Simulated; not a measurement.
# Y4In2Ga4, a composed functional: a self-consistent calculation at fixed positions

Program: an electronic-structure code (development build), plane waves with its own PAW datasets. The cell is a known structure type with other elements put in, at an estimated volume. It was generated, and needn't be a real material.

## Input

Lengths are in Å, energies in eV and positions fractional. Keys for the starting density, mixing and convergence are left out.

```yaml
crystal:
  lattice:
    - [7.353337, 0.0, 0.0]
    - [0.0, 7.353337, 0.0]
    - [0.0, 0.0, 4.219027]
  atoms:
    - { symbol: "Y", position: [0.17836, 0.67836, 0.5] }
    - { symbol: "Y", position: [0.32164, 0.17836, 0.5] }
    - { symbol: "Y", position: [0.82164, 0.32164, 0.5] }
    - { symbol: "Y", position: [0.67836, 0.82164, 0.5] }
    - { symbol: In, position: [0.0, 0.0, 0.0] }
    - { symbol: In, position: [0.5, 0.5, 0.0] }
    - { symbol: Ga, position: [0.37868, 0.87868, 0.0] }
    - { symbol: Ga, position: [0.12132, 0.37868, 0.0] }
    - { symbol: Ga, position: [0.62132, 0.12132, 0.0] }
    - { symbol: Ga, position: [0.87868, 0.62132, 0.0] }
kpoints:
  mp_grid: { grid: [3, 3, 4], shift: [0.0, 0.0, 0.5] }
magnetization:
  spin_polarized: false
scf:
  occupations: { method: fermi_dirac }
  lower_state_search: "off"
hamiltonian:
  pseudopotentials: { kind: paw }
  xc: { exchange: r2scan, correlation: pbesol }
basis:
  ecutwfc: 500
```

## Result

- Free energy: -41896.8075 eV per cell, -4189.6808 eV per atom (its zero depends on the PAW datasets)
- Energy extrapolated to zero smearing: -41896.7408 eV per cell
- Valence electrons: 122
- k-points at the start of the run: 6
- Spin: not polarised

Electrons near each atom are the smooth valence density's integral over a sphere (radii in Å: Y 1.40, In 1.40, Ga 1.40). The spheres may overlap, only waves up to 11 Å⁻¹ are summed, and the values aren't ionic charges.

| Atom | Electrons |
|---|---|
| Y 1 | 8.82 |
| Y 2 | 8.82 |
| Y 3 | 8.82 |
| Y 4 | 8.82 |
| In 5 | 11.43 |
| In 6 | 11.43 |
| Ga 7 | 12.28 |
| Ga 8 | 12.28 |
| Ga 9 | 12.28 |
| Ga 10 | 12.28 |

Long-wave Fourier components of the smooth valence density, as its integral over the cell times exp(-iG·r), in electrons:

| h k l | d, Å | Re | Im |
|---|---|---|---|
| 1 1 0 | 5.200 | -8.86 | 0.00 |
| 1 -1 0 | 5.200 | -8.86 | 0.00 |
| 0 0 1 | 4.219 | 33.0 | 0.00 |
| 0 2 0 | 3.677 | 3.74 | 0.00 |
| 2 0 0 | 3.677 | 3.74 | 0.00 |
| 1 2 0 | 3.288 | 10.6 | 0.00 |
| 1 -2 0 | 3.288 | -10.6 | 0.00 |
| 2 1 0 | 3.288 | -10.6 | 0.00 |
| 2 -1 0 | 3.288 | 10.6 | 0.00 |
| 1 1 1 | 3.276 | 0.70 | 0.00 |
| 1 1 -1 | 3.276 | 0.70 | 0.00 |
| 1 -1 1 | 3.276 | 0.70 | 0.00 |
| 1 -1 -1 | 3.276 | 0.70 | 0.00 |
| 0 2 1 | 2.772 | 27.3 | 0.00 |

This state isn't known to be the ground state.
